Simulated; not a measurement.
# HoBaFe2O5, PBE: a self-consistent calculation at fixed positions

Program: an electronic-structure code (development build), plane waves with its own PAW datasets. The cell is strained, with displaced atoms. It was generated, and needn't be a real material.

## Input

Lengths are in Å, energies in eV and positions fractional. Keys for the starting density, mixing and convergence are left out.

```yaml
crystal:
  lattice:
    - [3.98795, 0.008895, -0.009986]
    - [0.008885, 4.064509, -0.014527]
    - [-0.019238, -0.028017, 7.811315]
  atoms:
    - { symbol: Ho, position: [0.017699, 0.004226, 0.520581] }
    - { symbol: Ba, position: [0.991464, 0.006888, 0.99169] }
    - { symbol: Fe, position: [0.446647, 0.490177, 0.250231] }
    - { symbol: Fe, position: [0.452869, 0.468502, 0.737041] }
    - { symbol: O, position: [0.521155, 0.529139, 0.036774] }
    - { symbol: O, position: [0.504911, 0.983107, 0.331634] }
    - { symbol: O, position: [0.499232, 0.995622, 0.69052] }
    - { symbol: O, position: [0.04254, 0.570432, 0.330085] }
    - { symbol: O, position: [0.080809, 0.575043, 0.677167] }
kpoints:
  mp_grid: { grid: [5, 5, 3], shift: [0.0, 0.5, 0.5] }
magnetization:
  spin_polarized: false
scf:
  occupations: { method: fermi_dirac }
  lower_state_search: "off"
hamiltonian:
  pseudopotentials: { kind: paw }
  xc: pbe
basis:
  ecutwfc: 420
```

## Result

- Free energy: -29066.4298 eV per cell, -3229.6033 eV per atom (its zero depends on the PAW datasets)
- Energy extrapolated to zero smearing: -29065.9630 eV per cell
- Valence electrons: 93
- k-points at the start of the run: 38
- Spin: not polarised

Electrons near each atom are the smooth valence density's integral over a sphere (radii in Å: Ho 1.40, Ba 1.40, Fe 1.40, O 0.95). The spheres may overlap, only waves up to 11 Å⁻¹ are summed, and the values aren't ionic charges.

| Atom | Electrons |
|---|---|
| Ho 1 | 19.02 |
| Ba 2 | 7.36 |
| Fe 3 | 16.64 |
| Fe 4 | 16.58 |
| O 5 | 5.68 |
| O 6 | 5.54 |
| O 7 | 5.62 |
| O 8 | 5.64 |
| O 9 | 5.81 |

Long-wave Fourier components of the smooth valence density, as its integral over the cell times exp(-iG·r), in electrons:

| h k l | d, Å | Re | Im |
|---|---|---|---|
| 0 0 1 | 7.811 | -16.9 | 1.98 |
| 0 1 0 | 4.064 | -8.37 | 2.19 |
| 1 0 0 | 3.988 | -9.58 | -12.6 |
| 0 0 2 | 3.905 | -12.9 | -6.64 |
| 0 1 -1 | 3.616 | -16.5 | -4.83 |
| 0 1 1 | 3.595 | -12.2 | 2.77 |
| 1 0 -1 | 3.559 | -15.2 | 1.91 |
| 1 0 1 | 3.545 | -13.0 | 6.86 |
| 1 1 0 | 2.853 | 25.6 | 12.4 |
| 1 -1 0 | 2.840 | 24.8 | 3.59 |
| 0 1 -2 | 2.826 | 32.8 | -0.58 |
| 0 1 2 | 2.806 | 31.8 | 1.64 |
| 1 0 -2 | 2.797 | 34.4 | 7.50 |
| 1 0 2 | 2.783 | 31.5 | 8.21 |

This state isn't known to be the ground state.
